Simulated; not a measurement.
# Cl3Eu3, a composed functional: a self-consistent calculation at fixed positions

Program: an electronic-structure code (development build), plane waves with its own PAW datasets. The cell is a slab in vacuum. It was generated, and needn't be a real material.

## Input

Lengths are in Å, energies in eV and positions fractional. Keys for the starting density, mixing and convergence are left out.

```yaml
crystal:
  lattice:
    - [4.207544, 0.0, 0.0]
    - [2.102803, -3.644085, 0.0]
    - [0.0, 0.0, 25.81561733]
  atoms:
    - { symbol: Cl, position: [0.557391, 0.59509, 0.32925806] }
    - { symbol: Cl, position: [0.889519, 0.975763, 0.47163215] }
    - { symbol: Cl, position: [0.274017, 0.272468, 0.59340561] }
    - { symbol: Eu, position: [0.221857, 0.249752, 0.39187819] }
    - { symbol: Eu, position: [0.559421, 0.594703, 0.53560495] }
    - { symbol: Eu, position: [0.911545, 0.931793, 0.67074194] }
kpoints:
  mp_grid: { grid: [5, 5, 1], shift: [0.0, 0.0, 0.0] }
magnetization:
  spin_polarized: false
scf:
  occupations: { method: fermi_dirac, width: 0.1139 }
  lower_state_search: "off"
hamiltonian:
  pseudopotentials: { kind: paw }
  xc: { exchange: slater, correlation: vwn5 }
efield:
  axis: 3
  dipole_correction: true
basis:
  ecutwfc: 420
```

## Result

- Free energy: -28821.5697 eV per cell, -4803.5950 eV per atom (its zero depends on the PAW datasets)
- Energy extrapolated to zero smearing: -28820.0342 eV per cell
- Valence electrons: 72
- k-points at the start of the run: 13
- Spin: not polarised

Electrons near each atom are the smooth valence density's integral over a sphere (radii in Å: Cl 1.28, Eu 1.40). The spheres may overlap, only waves up to 11 Å⁻¹ are summed, and the values aren't ionic charges.

| Atom | Electrons |
|---|---|
| Cl 1 | 6.17 |
| Cl 2 | 6.20 |
| Cl 3 | 6.24 |
| Eu 4 | 14.76 |
| Eu 5 | 14.86 |
| Eu 6 | 14.70 |

Long-wave Fourier components of the smooth valence density, as its integral over the cell times exp(-iG·r), in electrons:

| h k l | d, Å | Re | Im |
|---|---|---|---|
| 0 0 1 | 25.816 | -53.4 | 4.46 |
| 0 0 2 | 12.908 | 14.5 | -3.05 |
| 0 0 3 | 8.605 | 12.4 | -1.79 |
| 0 0 4 | 6.454 | -12.2 | 2.06 |
| 0 0 5 | 5.163 | -2.49 | 5.99 |
| 0 0 6 | 4.303 | 10.5 | -17.0 |
| 0 0 7 | 3.688 | -4.82 | 21.6 |
| 1 0 0 | 3.644 | -0.58 | -0.99 |
| 0 1 0 | 3.644 | 0.79 | -1.43 |
| 1 1 0 | 3.643 | 2.80 | -1.18 |
| 1 0 1 | 3.608 | -5.31 | 9.13 |
| 1 0 -1 | 3.608 | 12.1 | -5.45 |
| 0 1 1 | 3.608 | -5.54 | 10.9 |
| 0 1 -1 | 3.608 | 10.1 | -6.70 |

This state isn't known to be the ground state.
